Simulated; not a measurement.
# I2H2O2, r2SCAN: a self-consistent calculation at fixed positions

Program: an electronic-structure code (development build), plane waves with its own PAW datasets. The cell is a known structure type with other elements put in, at an estimated volume, with no exact symmetry. It was generated, and needn't be a real material.

## Input

Lengths are in Å, energies in eV and positions fractional. Keys for the starting density, mixing and convergence are left out.

```yaml
crystal:
  lattice:
    - [3.66407768, 0.00907495, 0.03097076]
    - [0.00907495, 3.64611663, -0.03927222]
    - [0.07106871, -0.09011767, 8.39326783]
  atoms:
    - { symbol: I, position: [0.212097, 0.206374, 0.63554] }
    - { symbol: I, position: [0.757192, 0.725123, 0.33373] }
    - { symbol: H, position: [0.259718, 0.287132, 0.237278] }
    - { symbol: H, position: [0.796109, 0.735236, 0.782907] }
    - { symbol: O, position: [0.792333, 0.267787, 0.973087] }
    - { symbol: O, position: [0.283295, 0.733027, 0.007696] }
kpoints:
  mp_grid: { grid: [5, 5, 2], shift: [0.0, 0.0, 0.5] }
magnetization:
  spin_polarized: false
scf:
  occupations: { method: fermi_dirac }
  lower_state_search: "off"
hamiltonian:
  pseudopotentials: { kind: paw }
  xc: r2scan
basis:
  ecutwfc: 500
```

## Result

- Free energy: -16208.7240 eV per cell, -2701.4540 eV per atom (its zero depends on the PAW datasets)
- Energy extrapolated to zero smearing: -16208.6000 eV per cell
- Valence electrons: 48
- k-points at the start of the run: 25
- Spin: not polarised

Electrons near each atom are the smooth valence density's integral over a sphere (radii in Å: I 1.40, H 0.66, O 0.95). The spheres may overlap, only waves up to 11 Å⁻¹ are summed, and the values aren't ionic charges.

| Atom | Electrons |
|---|---|
| I 1 | 14.86 |
| I 2 | 14.85 |
| H 3 | 0.38 |
| H 4 | 0.34 |
| O 5 | 5.10 |
| O 6 | 5.10 |

Long-wave Fourier components of the smooth valence density, as its integral over the cell times exp(-iG·r), in electrons:

| h k l | d, Å | Re | Im |
|---|---|---|---|
| 0 0 1 | 8.391 | -6.35 | -1.08 |
| 0 0 2 | 4.196 | 0.75 | -0.19 |
| 1 0 0 | 3.664 | 3.69 | 0.18 |
| 0 1 0 | 3.645 | 0.08 | 0.24 |
| 1 0 1 | 3.379 | 13.8 | 3.42 |
| 0 1 -1 | 3.370 | -19.4 | -2.12 |
| 1 0 -1 | 3.337 | -17.1 | -0.52 |
| 0 1 1 | 3.317 | 15.0 | 5.35 |
| 0 0 3 | 2.797 | 24.3 | 6.62 |
| 1 0 2 | 2.783 | -19.5 | -4.97 |
| 0 1 -2 | 2.782 | 15.2 | 0.79 |
| 1 0 -2 | 2.737 | 18.3 | -2.19 |
| 0 1 2 | 2.723 | -15.5 | -6.91 |
| 1 1 0 | 2.591 | -9.71 | -6.82 |

This state isn't known to be the ground state.
